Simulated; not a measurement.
# Li4P2Cu2, a composed functional: a self-consistent calculation at fixed positions

Program: an electronic-structure code (development build), plane waves with its own PAW datasets. The cell is strained, with displaced atoms. It was generated, and needn't be a real material.

## Input

Lengths are in Å, energies in eV and positions fractional. Keys for the starting density, mixing and convergence are left out.

```yaml
crystal:
  lattice:
    - [2.004036, 3.52082, 0.010275]
    - [-2.037168, 3.539949, 0.018778]
    - [-0.016235, 0.03203, 7.691857]
  atoms:
    - { symbol: Li, position: [0.247652, 0.321042, 0.612326] }
    - { symbol: Li, position: [0.67591, 0.654183, 0.436409] }
    - { symbol: Li, position: [0.3594, 0.282243, 0.861415] }
    - { symbol: Li, position: [0.732248, 0.573924, 0.144489] }
    - { symbol: P, position: [0.347969, 0.365695, 0.247336] }
    - { symbol: P, position: [0.669948, 0.685451, 0.758207] }
    - { symbol: Cu, position: [0.97831, 0.982, 0.253465] }
    - { symbol: Cu, position: [0.972123, 0.071542, 0.765065] }
kpoints:
  mp_grid: { grid: [5, 5, 3], shift: [0.5, 0.5, 0.0] }
magnetization:
  spin_polarized: false
scf:
  occupations: { method: fermi_dirac }
  lower_state_search: "off"
hamiltonian:
  pseudopotentials: { kind: paw }
  xc: { exchange: r2scan, correlation: pbesol }
basis:
  ecutwfc: 500
```

## Result

- Free energy: -15620.6552 eV per cell, -1952.5819 eV per atom (its zero depends on the PAW datasets)
- Energy extrapolated to zero smearing: -15620.6506 eV per cell
- Valence electrons: 60
- k-points at the start of the run: 38
- Spin: not polarised

Electrons near each atom are the smooth valence density's integral over a sphere (radii in Å: Li 1.40, P 1.39, Cu 1.40). The spheres may overlap, only waves up to 11 Å⁻¹ are summed, and the values aren't ionic charges.

| Atom | Electrons |
|---|---|
| Li 1 | 3.14 |
| Li 2 | 2.85 |
| Li 3 | 3.25 |
| Li 4 | 3.23 |
| P 5 | 4.86 |
| P 6 | 4.90 |
| Cu 7 | 18.86 |
| Cu 8 | 18.86 |

Long-wave Fourier components of the smooth valence density, as the integral over the cell of the density times exp(-iG·r), in electrons:

| h k l | d, Å | Re | Im |
|---|---|---|---|
| 0 0 1 | 7.692 | 0.50 | 0.52 |
| 0 0 2 | 3.846 | -36.5 | 3.35 |
| 1 1 0 | 3.530 | 23.1 | -1.19 |
| 0 1 0 | 3.522 | 22.6 | -5.83 |
| 1 0 0 | 3.493 | 25.7 | 5.23 |
| 1 1 1 | 3.219 | 9.79 | -1.95 |
| 0 1 1 | 3.211 | 9.76 | -1.30 |
| 1 1 -1 | 3.198 | -5.80 | 2.51 |
| 0 1 -1 | 3.192 | -7.35 | -1.53 |
| 1 0 1 | 3.181 | 1.30 | -0.03 |
| 1 0 -1 | 3.180 | 0.40 | 0.70 |
| 1 1 2 | 2.611 | -25.9 | 2.76 |
| 0 1 2 | 2.607 | -23.8 | 9.07 |
| 1 1 -2 | 2.590 | -24.9 | -4.09 |

This state isn't known to be the ground state.
